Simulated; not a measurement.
# CB2TbNi2, r2SCAN: a self-consistent calculation at fixed positions

Program: an electronic-structure code (development build), plane waves with its own PAW datasets. The cell is strained, with displaced atoms. It was generated, and needn't be a real material.

## Input

Lengths are in Å, energies in eV and positions fractional. Keys for the starting density, mixing and convergence are left out.

```yaml
crystal:
  lattice:
    - [-0.038963, 3.60278, 0.001605]
    - [3.596769, -0.038963, -0.003626]
    - [1.784243, 1.779545, -5.254427]
  atoms:
    - { symbol: C, position: [0.004292, 0.032751, 0.996715] }
    - { symbol: B, position: [0.14779, 0.125941, 0.718268] }
    - { symbol: B, position: [0.854562, 0.884655, 0.294142] }
    - { symbol: Tb, position: [0.511221, 0.481575, 0.989884] }
    - { symbol: Ni, position: [0.780493, 0.289016, 0.499479] }
    - { symbol: Ni, position: [0.2389, 0.763975, 0.51007] }
kpoints:
  mp_grid: { grid: [5, 5, 4], shift: [0.0, 0.0, 0.0] }
magnetization:
  spin_polarized: false
scf:
  occupations: { method: tetrahedron }
hamiltonian:
  pseudopotentials: { kind: paw }
  xc: r2scan
basis:
  ecutwfc: 500
```

## Result

- Free energy: -22209.4245 eV per cell, -3701.5707 eV per atom (its zero depends on the PAW datasets)
- Valence electrons: 65
- k-points at the start of the run: 51
- Spin: not polarised

Electrons near each atom are the smooth valence density's integral over a sphere (radii in Å: C 1.06, B 1.15, Tb 1.40, Ni 1.38). The spheres may overlap, only waves up to 11 Å⁻¹ are summed, and the values aren't ionic charges.

| Atom | Electrons |
|---|---|
| C 1 | 4.21 |
| B 2 | 3.39 |
| B 3 | 3.18 |
| Tb 4 | 16.92 |
| Ni 5 | 18.09 |
| Ni 6 | 18.11 |

Long-wave Fourier components of the smooth valence density, as its integral over the cell times exp(-iG·r), in electrons:

| h k l | d, Å | Re | Im |
|---|---|---|---|
| 0 0 1 | 5.253 | -14.6 | 2.10 |
| 1 0 0 | 3.408 | -4.16 | 0.57 |
| 1 0 1 | 3.407 | -10.7 | 0.24 |
| 0 1 1 | 3.405 | -6.90 | -3.15 |
| 0 1 0 | 3.400 | -9.76 | -1.75 |
| 0 0 2 | 2.627 | 35.8 | 0.05 |
| 1 -1 0 | 2.573 | -10.9 | -4.13 |
| 1 1 1 | 2.518 | -9.78 | 6.74 |
| 1 0 -1 | 2.512 | -13.7 | 1.27 |
| 0 1 2 | 2.511 | -9.85 | -2.44 |
| 1 0 2 | 2.510 | -8.13 | -0.55 |
| 0 1 -1 | 2.506 | -6.91 | -1.38 |
| 1 -1 -1 | 2.313 | 33.0 | 1.13 |
| 1 -1 1 | 2.309 | 33.9 | 1.04 |

This state isn't known to be the ground state.
